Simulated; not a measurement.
# NiAl11P12, r2SCAN +U: a self-consistent calculation at fixed positions

Program: an electronic-structure code (development build), plane waves with its own PAW datasets. The cell is a crystal's, with a point defect. It was generated, and needn't be a real material.

## Input

Lengths are in Å, energies in eV and positions fractional. Keys for the starting density, mixing and convergence are left out.

```yaml
crystal:
  lattice:
    - [0.0, 5.43672371, 5.43672371]
    - [5.43672371, 0.0, 5.43672371]
    - [8.15508557, 8.15508557, 0.0]
  atoms:
    - { symbol: Ni, position: [0.0, 0.0, 0.0], spin: 2.0 }
    - { symbol: Al, position: [0.0, 0.0, 0.333333333] }
    - { symbol: Al, position: [0.0, 0.0, 0.666666667] }
    - { symbol: Al, position: [0.0, 0.5, 0.0] }
    - { symbol: Al, position: [0.0, 0.5, 0.333333333] }
    - { symbol: Al, position: [0.0, 0.5, 0.666666667] }
    - { symbol: Al, position: [0.5, 0.0, 0.0] }
    - { symbol: Al, position: [0.5, 0.0, 0.333333333] }
    - { symbol: Al, position: [0.5, 0.0, 0.666666667] }
    - { symbol: Al, position: [0.5, 0.5, 0.0] }
    - { symbol: Al, position: [0.5, 0.5, 0.333333333] }
    - { symbol: Al, position: [0.5, 0.5, 0.666666667] }
    - { symbol: P, position: [0.125, 0.125, 0.083333333] }
    - { symbol: P, position: [0.125, 0.125, 0.416666667] }
    - { symbol: P, position: [0.125, 0.125, 0.75] }
    - { symbol: P, position: [0.125, 0.625, 0.083333333] }
    - { symbol: P, position: [0.125, 0.625, 0.416666667] }
    - { symbol: P, position: [0.125, 0.625, 0.75] }
    - { symbol: P, position: [0.625, 0.125, 0.083333333] }
    - { symbol: P, position: [0.625, 0.125, 0.416666667] }
    - { symbol: P, position: [0.625, 0.125, 0.75] }
    - { symbol: P, position: [0.625, 0.625, 0.083333333] }
    - { symbol: P, position: [0.625, 0.625, 0.416666667] }
    - { symbol: P, position: [0.625, 0.625, 0.75] }
kpoints:
  mp_grid: { grid: [3, 3, 2], shift: [0.0, 0.0, 0.0] }
magnetization:
  spin_polarized: true
scf:
  occupations: { method: fermi_dirac, width: 0.017 }
hamiltonian:
  pseudopotentials: { kind: paw }
  xc: r2scan
  hubbard:
    projectors: all-electron-ortho-atomic
    sites: [{ species: Ni, l: d, u_eff: 2.77 }]
basis:
  ecutwfc: 500
total_charge: -1
```

## Result

- Free energy: -20908.3227 eV per cell, -871.1801 eV per atom (its zero depends on the PAW datasets)
- Energy extrapolated to zero smearing: -20908.3227 eV per cell
- Valence electrons: 112
- k-points at the start of the run: 10 (the crystal's symmetry wasn't imposed)
- Spin: collinear
- Total spin moment of the cell: about 2.0 μB

Electrons near each atom are the smooth valence density's integral over a sphere (radii in Å: Ni 1.38, Al 1.40, P 1.39). The spheres may overlap, only waves up to 11 Å⁻¹ are summed, and the values aren't ionic charges. The spin moments are the program's own, from other spheres that don't overlap.

| Atom | Electrons | Spin moment, μB |
|---|---|---|
| Ni 1 | 17.49 | 1.47 |
| Al 2 | 2.37 | 0.00 |
| Al 3 | 2.37 | 0.00 |
| Al 4 | 2.36 | 0.00 |
| Al 5 | 2.35 | 0.00 |
| Al 6 | 2.36 | 0.00 |
| Al 7 | 2.36 | 0.00 |
| Al 8 | 2.36 | 0.00 |
| Al 9 | 2.36 | 0.00 |
| Al 10 | 2.37 | 0.00 |
| Al 11 | 2.37 | 0.00 |
| Al 12 | 2.37 | 0.00 |
| P 13 | 4.80 | 0.06 |
| P 14 | 4.85 | 0.01 |
| P 15 | 4.80 | 0.03 |
| P 16 | 4.82 | 0.02 |
| P 17 | 4.85 | 0.00 |
| P 18 | 4.84 | 0.00 |
| P 19 | 4.80 | 0.06 |
| P 20 | 4.85 | 0.01 |
| P 21 | 4.84 | 0.00 |
| P 22 | 4.84 | 0.00 |
| P 23 | 4.85 | 0.00 |
| P 24 | 4.84 | 0.00 |

Eigenvalues of the Hubbard occupation matrices (spin up; spin down):

- Ni 1 3d: 0.98 0.99 0.99 0.99 0.99; 0.24 0.28 0.98 0.99 0.99

Long-wave Fourier components of the smooth valence density, as its integral over the cell times exp(-iG·r), in electrons:

| h k l | d, Å | Re | Im |
|---|---|---|---|
| 0 0 1 | 9.417 | 15.0 | -0.03 |
| 1 1 1 | 6.659 | 14.8 | 0.04 |
| 0 1 1 | 6.278 | 14.7 | -0.03 |
| 1 0 1 | 6.278 | 14.7 | 0.00 |
| 0 1 0 | 6.278 | 14.7 | -0.11 |
| 1 0 0 | 6.278 | 14.8 | -0.09 |
| 1 1 2 | 5.437 | 14.6 | 0.07 |
| 1 1 0 | 5.437 | 14.5 | -0.01 |
| 0 0 2 | 4.708 | 14.4 | -0.19 |
| 0 1 2 | 4.568 | 14.2 | -0.03 |
| 1 0 2 | 4.568 | 14.2 | 0.00 |
| 0 1 -1 | 4.568 | 14.2 | -0.06 |
| 1 0 -1 | 4.568 | 14.3 | -0.01 |
| 1 1 3 | 3.844 | 13.9 | -0.02 |

This state isn't known to be the ground state.
